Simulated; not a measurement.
# Ge4Ru4Th2, PBE: a self-consistent calculation at fixed positions

Program: an electronic-structure code (development build), plane waves with its own PAW datasets. The cell is disordered. It was generated, and needn't be a real material.

## Input

Lengths are in Å, energies in eV and positions fractional. Keys for the starting density, mixing and convergence are left out.

```yaml
crystal:
  lattice:
    - [5.301774, 0.292507, -0.503873]
    - [-0.027458, 6.562332, 0.002728]
    - [0.386019, 0.853998, 5.790432]
  atoms:
    - { symbol: Ge, position: [0.275929, 0.840096, 0.352144] }
    - { symbol: Ge, position: [0.420853, 0.58876, 0.667761] }
    - { symbol: Ge, position: [0.908873, 0.308588, 0.425184] }
    - { symbol: Ge, position: [0.755081, 0.086095, 0.136404] }
    - { symbol: Ru, position: [0.549124, 0.193236, 0.732815] }
    - { symbol: Ru, position: [0.791842, 0.720479, 0.353053] }
    - { symbol: Ru, position: [0.114165, 0.003756, 0.691932] }
    - { symbol: Ru, position: [0.491857, 0.819763, 0.973074] }
    - { symbol: Th, position: [0.929865, 0.498287, 0.841865] }
    - { symbol: Th, position: [0.399452, 0.402464, 0.249098] }
kpoints:
  mp_grid: { grid: [4, 3, 3], shift: [0.5, 0.0, 0.5] }
magnetization:
  spin_polarized: false
scf:
  occupations: { method: fermi_dirac }
  lower_state_search: "off"
hamiltonian:
  pseudopotentials: { kind: paw }
  xc: pbe
basis:
  ecutwfc: 420
```

## Result

- Free energy: -67160.8554 eV per cell, -6716.0855 eV per atom (its zero depends on the PAW datasets)
- Energy extrapolated to zero smearing: -67160.6719 eV per cell
- Valence electrons: 144
- k-points at the start of the run: 18
- Spin: not polarised

Electrons near each atom are the smooth valence density's integral over a sphere (radii in Å: Ge 1.40, Ru 1.40, Th 1.40). The spheres may overlap, only waves up to 11 Å⁻¹ are summed, and the values aren't ionic charges.

| Atom | Electrons |
|---|---|
| Ge 1 | 13.07 |
| Ge 2 | 13.34 |
| Ge 3 | 13.26 |
| Ge 4 | 13.13 |
| Ru 5 | 15.10 |
| Ru 6 | 15.06 |
| Ru 7 | 14.93 |
| Ru 8 | 15.20 |
| Th 9 | 8.60 |
| Th 10 | 8.67 |

Long-wave Fourier components of the smooth valence density, as the integral over the cell of the density times exp(-iG·r), in electrons:

| h k l | d, Å | Re | Im |
|---|---|---|---|
| 0 1 0 | 6.483 | 8.30 | 6.91 |
| 0 0 1 | 5.801 | -13.0 | 2.46 |
| 1 0 0 | 5.325 | -14.0 | 7.23 |
| 0 1 1 | 4.678 | 18.6 | 1.80 |
| 1 1 0 | 4.229 | 16.2 | -13.0 |
| 0 1 -1 | 4.038 | 0.31 | 2.48 |
| 1 -1 0 | 4.010 | -11.5 | 7.43 |
| 1 0 -1 | 3.978 | -29.0 | 16.8 |
| 1 0 1 | 3.870 | -0.53 | -2.30 |
| 1 1 1 | 3.544 | -8.73 | 16.3 |
| 1 -1 -1 | 3.485 | -18.3 | 9.54 |
| 1 1 -1 | 3.303 | -11.8 | 1.99 |
| 0 2 0 | 3.241 | -10.5 | -0.90 |
| 1 -1 1 | 3.139 | 1.73 | 16.6 |

This state isn't known to be the ground state.
